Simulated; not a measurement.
# Hg2Nb2Se8Co4, a composed functional: a self-consistent calculation at fixed positions

Program: an electronic-structure code (development build), plane waves with its own PAW datasets. The cell is a known structure type with other elements put in, at an estimated volume. It was generated, and needn't be a real material.

## Input

Lengths are in Å, energies in eV and positions fractional. Keys for the starting density, mixing and convergence are left out.

```yaml
crystal:
  lattice:
    - [-7.272743, 0.0, 0.0]
    - [0.0, 0.0, 5.34889]
    - [0.0, 8.936268, 2.674445]
  atoms:
    - { symbol: Hg, position: [0.75, 0.4585, 0.362] }
    - { symbol: Hg, position: [0.25, 0.8205, 0.638] }
    - { symbol: Nb, position: [0.75, 0.9982, 0.77926] }
    - { symbol: Nb, position: [0.25, 0.77746, 0.22074] }
    - { symbol: Se, position: [0.75, 0.64814, 0.99196] }
    - { symbol: Se, position: [0.25, 0.6401, 0.00804] }
    - { symbol: Co, position: [0.75, 0.47267, 0.78263] }
    - { symbol: Co, position: [0.25, 0.2553, 0.21737] }
    - { symbol: Se, position: [0.00575, 0.24472, 0.782] }
    - { symbol: Se, position: [0.99425, 0.02672, 0.218] }
    - { symbol: Se, position: [0.49425, 0.24472, 0.782] }
    - { symbol: Se, position: [0.50575, 0.02672, 0.218] }
    - { symbol: Co, position: [0.0, 0.91155, 0.0] }
    - { symbol: Co, position: [0.5, 0.91155, 0.0] }
    - { symbol: Se, position: [0.75, 0.85879, 0.57522] }
    - { symbol: Se, position: [0.25, 0.43401, 0.42478] }
kpoints:
  mp_grid: { grid: [3, 4, 2], shift: [0.5, 0.5, 0.5] }
magnetization:
  spin_polarized: false
scf:
  occupations: { method: fermi_dirac }
  lower_state_search: "off"
hamiltonian:
  pseudopotentials: { kind: paw }
  xc:
    exchange: { pbe: { weight: 1.0, kappa: 0.894, mu: 0.1584 } }
    correlation: pbesol
basis:
  ecutwfc: 420
```

## Result

- Free energy: -100484.2189 eV per cell, -6280.2637 eV per atom (its zero depends on the PAW datasets)
- Energy extrapolated to zero smearing: -100484.0186 eV per cell
- Valence electrons: 262
- k-points at the start of the run: 8
- Spin: not polarised

Electrons near each atom are the smooth valence density's integral over a sphere (radii in Å: Hg 1.40, Nb 1.40, Se 1.40, Co 1.39). The spheres may overlap, only waves up to 11 Å⁻¹ are summed, and the values aren't ionic charges.

| Atom | Electrons |
|---|---|
| Hg 1 | 18.47 |
| Hg 2 | 18.47 |
| Nb 3 | 12.27 |
| Nb 4 | 12.27 |
| Se 5 | 15.43 |
| Se 6 | 15.43 |
| Co 7 | 17.11 |
| Co 8 | 17.11 |
| Se 9 | 15.40 |
| Se 10 | 15.40 |
| Se 11 | 15.40 |
| Se 12 | 15.40 |
| Co 13 | 17.08 |
| Co 14 | 17.08 |
| Se 15 | 15.23 |
| Se 16 | 15.23 |

Long-wave Fourier components of the smooth valence density, as its integral over the cell times exp(-iG·r), in electrons:

| h k l | d, Å | Re | Im |
|---|---|---|---|
| 0 0 1 | 8.936 | 34.7 | 0.00 |
| 1 0 1 | 5.641 | -36.9 | 0.00 |
| 1 0 -1 | 5.641 | 36.9 | 0.00 |
| 0 1 0 | 5.124 | 20.4 | 13.9 |
| 0 1 1 | 5.124 | 20.4 | 13.9 |
| 0 0 2 | 4.468 | -27.3 | 0.00 |
| 1 1 0 | 4.189 | -1.36 | -6.47 |
| 1 1 1 | 4.189 | 1.36 | 6.47 |
| 1 -1 0 | 4.189 | 1.36 | -6.47 |
| 1 -1 -1 | 4.189 | -1.36 | 6.47 |
| 0 1 2 | 3.980 | 23.8 | 21.1 |
| 0 1 -1 | 3.980 | 23.8 | 21.1 |
| 1 0 2 | 3.807 | -28.1 | 0.00 |
| 1 0 -2 | 3.807 | 28.1 | 0.00 |

This state isn't known to be the ground state.
